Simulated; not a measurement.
# LuCu5, r2SCANh: a self-consistent calculation at fixed positions

Program: an electronic-structure code (development build), plane waves with its own PAW datasets. The cell is strained, with displaced atoms. It was generated, and needn't be a real material.

## Input

Lengths are in Å, energies in eV and positions fractional. Keys for the starting density, mixing and convergence are left out.

```yaml
crystal:
  lattice:
    - [-0.014389, 3.470551, 3.474697]
    - [3.433838, -0.004259, 3.464567]
    - [3.431763, 3.458346, -0.002184]
  atoms:
    - { symbol: Lu, position: [0.996888, 0.975934, 0.015868] }
    - { symbol: Cu, position: [0.648401, 0.614651, 0.659834] }
    - { symbol: Cu, position: [0.161628, 0.608237, 0.628383] }
    - { symbol: Cu, position: [0.612017, 0.633867, 0.132479] }
    - { symbol: Cu, position: [0.625258, 0.094564, 0.649984] }
    - { symbol: Cu, position: [0.246795, 0.213448, 0.249511] }
kpoints:
  mp_grid: { grid: [3, 3, 3], shift: [0, 0, 0] }
magnetization:
  spin_polarized: false
scf:
  occupations: { method: gaussian, width: 0.0285 }
hamiltonian:
  pseudopotentials: { kind: paw }
  xc: r2scanh
basis:
  ecutwfc: 500
```

## Result

The hybrid ran on the mesh above. Its free energy and density were then corrected to a 5×5×5 mesh, by adding the change that an r2SCAN run showed between the two meshes.

- Free energy: -47894.0749 eV per cell, -7982.3458 eV per atom (its zero depends on the PAW datasets)
- Valence electrons: 120
- k-points at the start of the run: 14
- Spin: not polarised

Electrons near each atom are the smooth valence density's integral over a sphere (radii in Å: Lu 1.40, Cu 1.40). The spheres may overlap, only waves up to 11 Å⁻¹ are summed, and the values aren't ionic charges.

| Atom | Electrons |
|---|---|
| Lu 1 | 22.85 |
| Cu 2 | 18.97 |
| Cu 3 | 18.93 |
| Cu 4 | 19.00 |
| Cu 5 | 18.96 |
| Cu 6 | 18.43 |

Long-wave Fourier components of the smooth valence density, as the integral over the cell of the density times exp(-iG·r), in electrons:

| h k l | d, Å | Re | Im |
|---|---|---|---|
| 1 0 0 | 4.008 | -4.89 | 5.37 |
| 0 1 0 | 3.993 | 1.04 | 11.1 |
| 0 0 1 | 3.990 | 1.14 | 8.34 |
| 1 1 1 | 3.986 | -5.85 | -8.10 |
| 1 1 0 | 3.471 | 1.36 | -1.03 |
| 1 0 1 | 3.466 | -1.73 | -1.12 |
| 0 1 1 | 3.440 | 3.36 | -2.48 |
| 2 1 1 | 2.455 | 29.8 | 16.6 |
| 0 1 -1 | 2.450 | 27.5 | 7.64 |
| 1 -1 0 | 2.448 | 28.2 | 1.17 |
| 1 0 -1 | 2.448 | 28.2 | 6.01 |
| 1 2 1 | 2.439 | 26.8 | 7.96 |
| 1 1 2 | 2.436 | 29.0 | 6.45 |
| 2 1 0 | 2.095 | 31.3 | 24.5 |

This state isn't known to be the ground state.
